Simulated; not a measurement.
# LaO6N3, PBE: a self-consistent calculation at fixed positions

Program: an electronic-structure code (development build), plane waves with its own PAW datasets. The cell matches entry 2203238 of the Crystallography Open Database, at 0.970 times its volume per atom.

## Input

Lengths are in Å, energies in eV and positions fractional. Keys for the starting density, mixing and convergence are left out.

```yaml
crystal:
  lattice:
    - [5.258142, 3.035789, 1.351467]
    - [-5.258142, 3.035789, 1.351467]
    - [0.0, -6.071578, 1.351467]
  atoms:
    - { symbol: La, position: [0.2723, 0.2723, 0.2723] }
    - { symbol: O, position: [0.5591, 0.15312, 0.15308] }
    - { symbol: O, position: [0.15308, 0.5591, 0.15312] }
    - { symbol: O, position: [0.15312, 0.15308, 0.5591] }
    - { symbol: O, position: [0.6049, 0.86067, 0.86063] }
    - { symbol: O, position: [0.86063, 0.6049, 0.86067] }
    - { symbol: O, position: [0.86067, 0.86063, 0.6049] }
    - { symbol: "N", position: [0.4255, 0.88584, 0.88586] }
    - { symbol: "N", position: [0.88586, 0.4255, 0.88584] }
    - { symbol: "N", position: [0.88584, 0.88586, 0.4255] }
kpoints:
  mp_grid: { grid: [5, 5, 5], shift: [0.0, 0.0, 0.0] }
magnetization:
  spin_polarized: false
scf:
  occupations: { method: fermi_dirac, width: 0.0112 }
  lower_state_search: "off"
hamiltonian:
  pseudopotentials: { kind: paw }
  xc: pbe
basis:
  ecutwfc: 420
```

## Result

- Free energy: -10800.6143 eV per cell, -1080.0614 eV per atom (its zero depends on the PAW datasets)
- Energy extrapolated to zero smearing: -10800.6143 eV per cell
- Valence electrons: 62
- k-points at the start of the run: 23
- Spin: not polarised

Electrons near each atom are the smooth valence density's integral over a sphere (radii in Å: La 1.40, O 0.95, N 1.02). The spheres may overlap, only waves up to 11 Å⁻¹ are summed, and the values aren't ionic charges.

| Atom | Electrons |
|---|---|
| La 1 | 8.17 |
| O 2 | 6.05 |
| O 3 | 6.05 |
| O 4 | 6.05 |
| O 5 | 6.00 |
| O 6 | 6.00 |
| O 7 | 6.00 |
| N 8 | 6.13 |
| N 9 | 6.13 |
| N 10 | 6.13 |

Long-wave Fourier components of the smooth valence density, as its integral over the cell times exp(-iG·r), in electrons:

| h k l | d, Å | Re | Im |
|---|---|---|---|
| 0 1 -1 | 5.258 | 4.91 | 0.00 |
| 1 -1 0 | 5.258 | 4.91 | 0.00 |
| 1 0 -1 | 5.258 | 4.91 | 0.00 |
| 0 1 0 | 3.704 | 4.76 | 2.10 |
| 1 0 0 | 3.704 | 4.76 | 2.10 |
| 0 0 1 | 3.704 | 4.76 | 2.10 |
| 1 -2 1 | 3.036 | -9.67 | 2.93 |
| 2 -1 -1 | 3.036 | -9.67 | -2.93 |
| 1 1 -2 | 3.036 | -9.67 | 2.93 |
| 1 1 -1 | 3.028 | -19.4 | 0.25 |
| 1 -1 1 | 3.028 | -19.4 | 0.25 |
| 1 -1 -1 | 3.028 | -19.4 | -0.25 |
| 0 2 -2 | 2.629 | 14.0 | -0.01 |
| 2 -2 0 | 2.629 | 14.0 | -0.01 |

This state isn't known to be the ground state.
